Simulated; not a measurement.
# Ru5Sc, a composed functional: a self-consistent calculation at fixed positions

Program: an electronic-structure code (development build), plane waves with its own PAW datasets. The cell is a known structure type with other elements put in, at an estimated volume. It was generated, and needn't be a real material.

## Input

Lengths are in Å, energies in eV and positions fractional. Keys for the starting density, mixing and convergence are left out.

```yaml
crystal:
  lattice:
    - [2.5527962, 4.42156797, 0.0]
    - [-2.5527962, 4.42156797, 0.0]
    - [0.0, 0.0, 3.96911581]
  atoms:
    - { symbol: Ru, position: [0.3333, 0.3334, 0.0] }
    - { symbol: Ru, position: [0.6666, 0.6667, 0.0] }
    - { symbol: Sc, position: [0.0, 0.0, 0.0] }
    - { symbol: Ru, position: [0.5, 0.5, 0.5] }
    - { symbol: Ru, position: [0.5, 0.0, 0.5] }
    - { symbol: Ru, position: [0.0, 0.5, 0.5] }
kpoints:
  mp_grid: { grid: [4, 4, 5], shift: [0.0, 0.0, 0.5] }
magnetization:
  spin_polarized: false
scf:
  occupations: { method: fermi_dirac }
  lower_state_search: "off"
hamiltonian:
  pseudopotentials: { kind: paw }
  xc: { exchange: rpbe, correlation: pbe }
basis:
  ecutwfc: 420
```

## Result

- Free energy: -31567.7718 eV per cell, -5261.2953 eV per atom (its zero depends on the PAW datasets)
- Energy extrapolated to zero smearing: -31567.6241 eV per cell
- Valence electrons: 91
- k-points at the start of the run: 21
- Spin: not polarised

Electrons near each atom are the smooth valence density's integral over a sphere (radii in Å: Ru 1.40, Sc 1.40). The spheres may overlap, only waves up to 11 Å⁻¹ are summed, and the values aren't ionic charges.

| Atom | Electrons |
|---|---|
| Ru 1 | 15.70 |
| Ru 2 | 15.70 |
| Sc 3 | 9.50 |
| Ru 4 | 15.72 |
| Ru 5 | 15.72 |
| Ru 6 | 15.72 |

Long-wave Fourier components of the smooth valence density, as its integral over the cell times exp(-iG·r), in electrons:

| h k l | d, Å | Re | Im |
|---|---|---|---|
| 0 1 0 | 4.422 | -16.8 | 0.00 |
| 1 0 0 | 4.422 | -16.8 | 0.00 |
| 1 1 0 | 4.422 | -16.8 | 0.00 |
| 0 0 1 | 3.969 | -4.09 | 0.00 |
| 0 1 1 | 2.954 | 6.17 | 0.00 |
| 0 1 -1 | 2.954 | 6.17 | 0.00 |
| 1 0 1 | 2.954 | 6.17 | 0.00 |
| 1 0 -1 | 2.954 | 6.17 | 0.00 |
| 1 1 1 | 2.954 | 6.18 | 0.00 |
| 1 1 -1 | 2.954 | 6.18 | 0.00 |
| 1 -1 0 | 2.553 | 13.5 | 0.01 |
| 1 2 0 | 2.553 | 13.5 | -0.01 |
| 2 1 0 | 2.553 | 13.5 | 0.01 |
| 0 2 0 | 2.211 | 18.1 | 0.00 |

This state isn't known to be the ground state.
